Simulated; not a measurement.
# Eu2O4V, PBE +U: a self-consistent calculation at fixed positions

Program: an electronic-structure code (development build), plane waves with its own PAW datasets. The cell matches entry 1521813 of the Crystallography Open Database, at 1.026 times its volume per atom.

## Input

Lengths are in Å, energies in eV and positions fractional. Keys for the starting density, mixing and convergence are left out.

```yaml
crystal:
  lattice:
    - [-1.94380319, 1.94380319, 6.2046807]
    - [1.94380319, -1.94380319, 6.2046807]
    - [1.94380319, 1.94380319, -6.2046807]
  atoms:
    - { symbol: Eu, position: [0.356, 0.356, 0.0], spin: 7.0 }
    - { symbol: Eu, position: [0.644, 0.644, 0.0], spin: 7.0 }
    - { symbol: O, position: [0.5, 0.0, 0.5], spin: 0.0 }
    - { symbol: O, position: [0.0, 0.5, 0.5], spin: 0.0 }
    - { symbol: V, position: [0.0, 0.0, 0.0], spin: 2.0 }
    - { symbol: O, position: [0.166, 0.166, 0.0], spin: 0.0 }
    - { symbol: O, position: [0.834, 0.834, 0.0], spin: 0.0 }
kpoints:
  mp_grid: { grid: [5, 5, 7], shift: [0.5, 0.5, 0.5] }
magnetization:
  spin_polarized: true
scf:
  occupations: { method: fermi_dirac, width: 0.0161 }
hamiltonian:
  pseudopotentials: { kind: paw }
  xc: pbe
  hubbard:
    projectors: all-electron-ortho-atomic
    sites:
      - { species: Eu, l: f, u_eff: 4.32 }
      - { species: V, l: d, u_eff: 4.57 }
basis:
  ecutwfc: 420
```

## Result

- Free energy: -22720.1040 eV per cell, -3245.7291 eV per atom (its zero depends on the PAW datasets)
- Energy extrapolated to zero smearing: -22720.1007 eV per cell
- Valence electrons: 71
- k-points at the start of the run: 88 (the crystal's symmetry wasn't imposed)
- Spin: collinear
- Total spin moment of the cell: about 15.0 μB

Electrons near each atom are the smooth valence density's integral over a sphere (radii in Å: Eu 1.40, O 0.95, V 1.40). The spheres may overlap, only waves up to 11 Å⁻¹ are summed, and the values aren't ionic charges. The spin moments are the program's own, from other spheres that don't overlap.

| Atom | Electrons | Spin moment, μB |
|---|---|---|
| Eu 1 | 14.75 | 6.38 |
| Eu 2 | 14.75 | 6.38 |
| O 3 | 5.78 | -0.04 |
| O 4 | 5.78 | -0.05 |
| V 5 | 13.09 | 1.42 |
| O 6 | 5.64 | -0.06 |
| O 7 | 5.64 | -0.06 |

Long-wave Fourier components of the smooth valence density, as its integral over the cell times exp(-iG·r), in electrons:

| h k l | d, Å | Re | Im |
|---|---|---|---|
| 1 1 -1 | 6.205 | 10.3 | 0.00 |
| 0 1 0 | 3.710 | 0.42 | 0.00 |
| 1 0 -1 | 3.710 | 0.41 | 0.00 |
| 0 1 -1 | 3.710 | 0.40 | 0.00 |
| 1 0 0 | 3.710 | 0.41 | 0.00 |
| 2 2 -2 | 3.102 | -4.89 | 0.00 |
| 1 2 -1 | 2.833 | 15.9 | 0.00 |
| 1 2 -2 | 2.833 | 15.9 | 0.00 |
| 2 1 -2 | 2.833 | 15.9 | 0.00 |
| 2 1 -1 | 2.833 | 15.9 | 0.00 |
| 1 -1 0 | 2.749 | 25.7 | 0.00 |
| 0 0 1 | 2.749 | 25.7 | 0.00 |
| 0 2 -1 | 2.513 | -8.56 | 0.00 |
| 2 0 -1 | 2.513 | -8.54 | 0.00 |

This state isn't known to be the ground state.
